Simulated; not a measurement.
# O2Cu2Cs2, a composed functional: a self-consistent calculation at fixed positions

Program: an electronic-structure code (development build), plane waves with its own PAW datasets. The cell is strained, with displaced atoms. It was generated, and needn't be a real material.

## Input

Lengths are in Å, energies in eV and positions fractional. Keys for the starting density, mixing and convergence are left out.

```yaml
crystal:
  lattice:
    - [5.970231, -0.055596, -0.019257]
    - [3.03336, -5.162848, -0.032805]
    - [0.016603, -0.023027, -5.000267]
  atoms:
    - { symbol: O, position: [0.839505, 0.273637, 0.74627] }
    - { symbol: O, position: [0.186884, 0.717427, 0.240758] }
    - { symbol: Cu, position: [0.96041, 0.016172, 0.020429], spin: 1.0 }
    - { symbol: Cu, position: [0.023071, 0.983821, 0.519922], spin: 1.0 }
    - { symbol: Cs, position: [0.33134, 0.364805, 0.729607] }
    - { symbol: Cs, position: [0.675506, 0.640792, 0.235475] }
kpoints:
  mp_grid: { grid: [2, 2, 2], shift: [0, 0, 0] }
magnetization:
  spin_polarized: true
scf:
  occupations: { method: fermi_dirac }
hamiltonian:
  pseudopotentials: { kind: paw }
  xc: { preset: r2scan0, exx: 0.293 }
basis:
  ecutwfc: 500
```

## Result

The hybrid ran on the mesh above. Its free energy and density were then corrected to a 4×4×4 mesh, by adding the change that an r2SCAN run showed between the two meshes.

- Free energy: -25766.6431 eV per cell, -4294.4405 eV per atom (its zero depends on the PAW datasets)
- Valence electrons: 68
- k-points at the start of the run: 8
- Spin: collinear, with every site's spin moment under 0.01 μB

Electrons near each atom are the smooth valence density's integral over a sphere (radii in Å: O 0.95, Cu 1.40, Cs 1.40). The spheres may overlap, only waves up to 11 Å⁻¹ are summed, and the values aren't ionic charges.

| Atom | Electrons |
|---|---|
| O 1 | 5.66 |
| O 2 | 5.63 |
| Cu 3 | 18.90 |
| Cu 4 | 18.86 |
| Cs 5 | 6.71 |
| Cs 6 | 6.71 |

Long-wave Fourier components of the smooth valence density, as the integral over the cell of the density times exp(-iG·r), in electrons:

| h k l | d, Å | Re | Im |
|---|---|---|---|
| 1 1 0 | 5.203 | 38.8 | 1.48 |
| 0 1 0 | 5.134 | 24.3 | 0.08 |
| 1 0 0 | 5.119 | 33.3 | 1.43 |
| 0 0 1 | 5.000 | -0.02 | -0.08 |
| 1 1 1 | 3.624 | -1.02 | 2.30 |
| 0 1 1 | 3.598 | 15.9 | -1.92 |
| 1 1 -1 | 3.587 | 0.97 | 2.44 |
| 1 0 1 | 3.579 | -1.21 | 7.05 |
| 1 0 -1 | 3.575 | 0.84 | 5.88 |
| 0 1 -1 | 3.566 | -15.7 | -2.18 |
| 1 2 0 | 2.994 | 28.0 | 1.38 |
| 2 1 0 | 2.985 | 41.7 | 1.41 |
| 1 -1 0 | 2.946 | 24.7 | 2.38 |
| 2 2 0 | 2.602 | 25.5 | 2.79 |

This state isn't known to be the ground state.
